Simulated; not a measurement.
# Sr2B4Ir4, a composed functional: a self-consistent calculation at fixed positions

Program: an electronic-structure code (development build), plane waves with its own PAW datasets. The cell is strained, with displaced atoms. It was generated, and needn't be a real material.

## Input

Lengths are in Å, energies in eV and positions fractional. Keys for the starting density, mixing and convergence are left out.

```yaml
crystal:
  lattice:
    - [0.008339, 4.794366, 3.07376]
    - [0.003704, -4.799376, 3.081578]
    - [5.477568, 0.005148, -3.066956]
  atoms:
    - { symbol: Sr, position: [0.033617, 0.995836, 0.98729] }
    - { symbol: Sr, position: [0.717906, 0.241064, 0.509617] }
    - { symbol: B, position: [0.341017, 0.703692, 0.018618] }
    - { symbol: B, position: [0.641762, 0.299338, 0.969678] }
    - { symbol: B, position: [0.425192, 0.590333, 0.507285] }
    - { symbol: B, position: [0.027575, 0.863398, 0.492181] }
    - { symbol: Ir, position: [0.310552, 0.338642, 0.70258] }
    - { symbol: Ir, position: [0.661067, 0.679571, 0.275975] }
    - { symbol: Ir, position: [0.377788, 0.871417, 0.731549] }
    - { symbol: Ir, position: [0.129572, 0.635316, 0.273434] }
kpoints:
  mp_grid: { grid: [2, 2, 2], shift: [0, 0, 0] }
magnetization:
  spin_polarized: false
scf:
  occupations: { method: cold, width: 0.0128 }
hamiltonian:
  pseudopotentials: { kind: paw }
  xc:
    exchange: pbe
    correlation: pbe
    exx: { coeff: 0.219, omega: 0.288 }
basis:
  ecutwfc: 420
```

## Result

The hybrid ran on the mesh above. Its free energy and density were then corrected to a 4×4×4 mesh, by adding the change that a PBE run showed between the two meshes.

- Free energy: -55467.2189 eV per cell, -5546.7219 eV per atom (its zero depends on the PAW datasets)
- Valence electrons: 100
- k-points at the start of the run: 8
- Spin: not polarised

Electrons near each atom are the smooth valence density's integral over a sphere (radii in Å: Sr 1.40, B 1.15, Ir 1.40). The spheres may overlap, only waves up to 11 Å⁻¹ are summed, and the values aren't ionic charges.

| Atom | Electrons |
|---|---|
| Sr 1 | 8.07 |
| Sr 2 | 8.12 |
| B 3 | 2.72 |
| B 4 | 2.69 |
| B 5 | 3.22 |
| B 6 | 3.74 |
| Ir 7 | 16.11 |
| Ir 8 | 16.43 |
| Ir 9 | 16.52 |
| Ir 10 | 16.38 |

Long-wave Fourier components of the smooth valence density, as its integral over the cell times exp(-iG·r), in electrons:

| h k l | d, Å | Re | Im |
|---|---|---|---|
| 0 0 1 | 5.484 | -10.4 | 0.81 |
| 1 -1 0 | 4.797 | -0.77 | 1.24 |
| 0 1 0 | 4.692 | -6.86 | 16.8 |
| 1 0 0 | 4.688 | -9.54 | -16.5 |
| 0 1 -1 | 4.682 | -15.5 | -14.3 |
| 1 0 -1 | 4.675 | -14.3 | 13.8 |
| 1 -1 1 | 3.612 | 3.77 | -1.88 |
| 1 -1 -1 | 3.609 | 5.88 | -0.96 |
| 1 1 -1 | 3.078 | -1.07 | -3.59 |
| 1 0 1 | 2.992 | 21.8 | -13.7 |
| 0 1 1 | 2.992 | 24.1 | 14.8 |
| 0 1 -2 | 2.984 | 19.8 | -17.2 |
| 1 0 -2 | 2.981 | 18.0 | 10.9 |
| 1 -2 0 | 2.750 | -3.27 | 4.67 |

This state isn't known to be the ground state.
